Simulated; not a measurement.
# Li8Ca4, revPBE: a self-consistent calculation at fixed positions

Program: an electronic-structure code (development build), plane waves with its own PAW datasets. The cell is a slab in vacuum. It was generated, and needn't be a real material.

## Input

Lengths are in Å, energies in eV and positions fractional. Keys for the starting density, mixing and convergence are left out.

```yaml
crystal:
  lattice:
    - [6.115148, 0.0, 0.0]
    - [3.242831, 5.520804, 0.0]
    - [0.0, 0.0, 25.48389813]
  atoms:
    - { symbol: Li, position: [0.671185, 0.692585, 0.33656642] }
    - { symbol: Li, position: [0.904526, 0.035226, 0.53951404] }
    - { symbol: Li, position: [0.682527, 0.171395, 0.33849861] }
    - { symbol: Li, position: [0.927946, 0.547726, 0.53787056] }
    - { symbol: Li, position: [0.169447, 0.690863, 0.33354395] }
    - { symbol: Li, position: [0.411753, 0.014963, 0.54207207] }
    - { symbol: Li, position: [0.786965, 0.847074, 0.43821686] }
    - { symbol: Li, position: [0.009037, 0.195951, 0.63906821] }
    - { symbol: Ca, position: [0.13654, 0.190594, 0.41105228] }
    - { symbol: Ca, position: [0.368883, 0.553535, 0.6130746] }
    - { symbol: Ca, position: [0.447228, 0.522496, 0.45990227] }
    - { symbol: Ca, position: [0.696434, 0.832753, 0.66645605] }
kpoints:
  mp_grid: { grid: [4, 3, 1], shift: [0.5, 0.5, 0.0] }
magnetization:
  spin_polarized: false
scf:
  occupations: { method: fermi_dirac }
  lower_state_search: "off"
hamiltonian:
  pseudopotentials: { kind: paw }
  xc: revpbe
efield:
  axis: 3
  dipole_correction: true
basis:
  ecutwfc: 420
```

## Result

- Free energy: -8920.2111 eV per cell, -743.3509 eV per atom (its zero depends on the PAW datasets)
- Energy extrapolated to zero smearing: -8920.0867 eV per cell
- Valence electrons: 64
- k-points at the start of the run: 6
- Spin: not polarised

Electrons near each atom are the smooth valence density's integral over a sphere (radii in Å: Li 1.40, Ca 1.40). The spheres may overlap, only waves up to 11 Å⁻¹ are summed, and the values aren't ionic charges.

| Atom | Electrons |
|---|---|
| Li 1 | 2.40 |
| Li 2 | 2.46 |
| Li 3 | 2.41 |
| Li 4 | 2.46 |
| Li 5 | 2.39 |
| Li 6 | 2.45 |
| Li 7 | 2.47 |
| Li 8 | 2.42 |
| Ca 9 | 8.29 |
| Ca 10 | 8.30 |
| Ca 11 | 8.30 |
| Ca 12 | 8.28 |

Long-wave Fourier components of the smooth valence density, as its integral over the cell times exp(-iG·r), in electrons:

| h k l | d, Å | Re | Im |
|---|---|---|---|
| 0 0 1 | 25.484 | -48.3 | 3.02 |
| 0 0 2 | 12.742 | 14.4 | -1.87 |
| 0 0 3 | 8.495 | 11.6 | -3.46 |
| 0 0 4 | 6.371 | -15.7 | 9.05 |
| 0 1 0 | 5.521 | -4.43 | 5.18 |
| 1 1 0 | 5.425 | 1.54 | 0.43 |
| 0 1 1 | 5.396 | -1.68 | -1.61 |
| 0 1 -1 | 5.396 | 11.4 | -1.98 |
| 1 1 1 | 5.306 | -5.76 | -2.36 |
| 1 1 -1 | 5.306 | -0.56 | 2.97 |
| 1 0 0 | 5.273 | -5.95 | -1.34 |
| 1 0 1 | 5.163 | 0.78 | 0.09 |
| 1 0 -1 | 5.163 | 8.15 | 7.18 |
| 0 0 5 | 5.097 | 4.97 | -10.9 |

This state isn't known to be the ground state.
